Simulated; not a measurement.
# Ag2Be4, PBE: a self-consistent calculation at fixed positions

Program: an electronic-structure code (development build), plane waves with its own PAW datasets. The cell is strained, with displaced atoms. It was generated, and needn't be a real material.

## Input

Lengths are in Å, energies in eV and positions fractional. Keys for the starting density, mixing and convergence are left out.

```yaml
crystal:
  lattice:
    - [0.009872, 3.151589, 3.204632]
    - [3.101876, 0.041294, 3.17321]
    - [3.104188, 3.122479, 0.038982]
  atoms:
    - { symbol: Ag, position: [0.998523, 0.012422, 0.029578] }
    - { symbol: Ag, position: [0.22856, 0.271333, 0.242167] }
    - { symbol: Be, position: [0.624042, 0.626955, 0.633317] }
    - { symbol: Be, position: [0.152532, 0.61143, 0.587218] }
    - { symbol: Be, position: [0.602582, 0.669961, 0.111872] }
    - { symbol: Be, position: [0.600681, 0.135438, 0.62505] }
kpoints:
  mp_grid: { grid: [5, 5, 5], shift: [0.5, 0.0, 0.0] }
magnetization:
  spin_polarized: false
scf:
  occupations: { method: fermi_dirac }
  lower_state_search: "off"
hamiltonian:
  pseudopotentials: { kind: paw }
  xc: pbe
basis:
  ecutwfc: 420
```

## Result

- Free energy: -15551.4685 eV per cell, -2591.9114 eV per atom (its zero depends on the PAW datasets)
- Energy extrapolated to zero smearing: -15551.4567 eV per cell
- Valence electrons: 46
- k-points at the start of the run: 63
- Spin: not polarised

Electrons near each atom are the smooth valence density's integral over a sphere (radii in Å: Ag 1.40, Be 1.31). The spheres may overlap, only waves up to 11 Å⁻¹ are summed, and the values aren't ionic charges.

| Atom | Electrons |
|---|---|
| Ag 1 | 18.48 |
| Ag 2 | 18.46 |
| Be 3 | 2.24 |
| Be 4 | 2.35 |
| Be 5 | 2.33 |
| Be 6 | 2.32 |

Long-wave Fourier components of the smooth valence density, as its integral over the cell times exp(-iG·r), in electrons:

| h k l | d, Å | Re | Im |
|---|---|---|---|
| 1 1 1 | 3.646 | 11.9 | 9.14 |
| 1 0 0 | 3.630 | 14.5 | -13.0 |
| 0 0 1 | 3.586 | 13.2 | -15.5 |
| 0 1 0 | 3.583 | 11.0 | -13.7 |
| 1 1 0 | 3.169 | -0.14 | -0.90 |
| 1 0 1 | 3.116 | -0.11 | -4.66 |
| 0 1 1 | 3.098 | -0.02 | -2.23 |
| 2 1 1 | 2.247 | 18.8 | -0.45 |
| 1 2 1 | 2.218 | 18.5 | -3.89 |
| 1 0 -1 | 2.213 | 18.7 | 2.76 |
| 1 1 2 | 2.201 | 17.9 | -2.97 |
| 0 1 -1 | 2.197 | 18.6 | -0.66 |
| 1 -1 0 | 2.193 | 18.4 | 3.40 |
| 2 2 1 | 1.918 | 7.78 | -10.3 |

This state isn't known to be the ground state.
